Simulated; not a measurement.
# F8Na2Au2, r2SCAN: a self-consistent calculation at fixed positions

Program: an electronic-structure code (development build), plane waves with its own PAW datasets. The cell is disordered. It was generated, and needn't be a real material.

## Input

Lengths are in Å, energies in eV and positions fractional. Keys for the starting density, mixing and convergence are left out.

```yaml
crystal:
  lattice:
    - [5.917883, 0.771241, 0.214487]
    - [-0.270627, 5.706179, 0.254721]
    - [0.000503, 0.305983, 5.062514]
  atoms:
    - { symbol: F, position: [0.400635, 0.491489, 0.193081] }
    - { symbol: F, position: [0.159337, 0.339398, 0.350279] }
    - { symbol: F, position: [0.842872, 0.804778, 0.903259] }
    - { symbol: F, position: [0.131367, 0.884715, 0.827682] }
    - { symbol: F, position: [0.313697, 0.105323, 0.667736] }
    - { symbol: F, position: [0.206362, 0.458856, 0.660122] }
    - { symbol: F, position: [0.944486, 0.180581, 0.202766] }
    - { symbol: F, position: [0.165365, 0.318738, 0.994539] }
    - { symbol: Na, position: [0.492216, 0.035565, 0.200126] }
    - { symbol: Na, position: [0.834686, 0.243895, 0.696005] }
    - { symbol: Au, position: [0.499049, 0.70018, 0.738967] }
    - { symbol: Au, position: [0.045721, 0.779568, 0.369101] }
kpoints:
  mp_grid: { grid: [3, 3, 4], shift: [0.5, 0.0, 0.5] }
magnetization:
  spin_polarized: false
scf:
  occupations: { method: fermi_dirac }
  lower_state_search: "off"
hamiltonian:
  pseudopotentials: { kind: paw }
  xc: r2scan
basis:
  ecutwfc: 500
```

## Result

- Free energy: -35763.6632 eV per cell, -2980.3053 eV per atom (its zero depends on the PAW datasets)
- Energy extrapolated to zero smearing: -35763.5599 eV per cell
- Valence electrons: 112
- k-points at the start of the run: 18
- Spin: not polarised

Electrons near each atom are the smooth valence density's integral over a sphere (radii in Å: F 0.96, Na 1.40, Au 1.40). The spheres may overlap, only waves up to 11 Å⁻¹ are summed, and the values aren't ionic charges.

| Atom | Electrons |
|---|---|
| F 1 | 6.59 |
| F 2 | 6.55 |
| F 3 | 6.58 |
| F 4 | 6.56 |
| F 5 | 6.59 |
| F 6 | 6.57 |
| F 7 | 6.62 |
| F 8 | 6.53 |
| Na 9 | 8.14 |
| Na 10 | 8.14 |
| Au 11 | 17.51 |
| Au 12 | 17.46 |

Long-wave Fourier components of the smooth valence density, as the integral over the cell of the density times exp(-iG·r), in electrons:

| h k l | d, Å | Re | Im |
|---|---|---|---|
| 1 0 0 | 5.947 | 10.4 | -22.8 |
| 0 1 0 | 5.669 | 1.99 | 8.97 |
| 0 0 1 | 5.041 | -3.43 | 7.24 |
| 1 1 0 | 4.277 | 1.41 | 2.29 |
| 0 1 1 | 3.972 | -6.62 | -5.96 |
| 1 -1 0 | 3.950 | 9.03 | 13.7 |
| 1 0 1 | 3.914 | -9.10 | -6.35 |
| 1 0 -1 | 3.780 | -2.01 | 17.2 |
| 0 1 -1 | 3.590 | 12.3 | -0.80 |
| 1 1 1 | 3.439 | 16.6 | 0.65 |
| 1 -1 -1 | 3.183 | 16.0 | 2.91 |
| 1 1 -1 | 3.108 | -23.2 | -7.55 |
| 1 -1 1 | 3.040 | -0.11 | 8.95 |
| 2 0 0 | 2.974 | 15.1 | 0.28 |

This state isn't known to be the ground state.
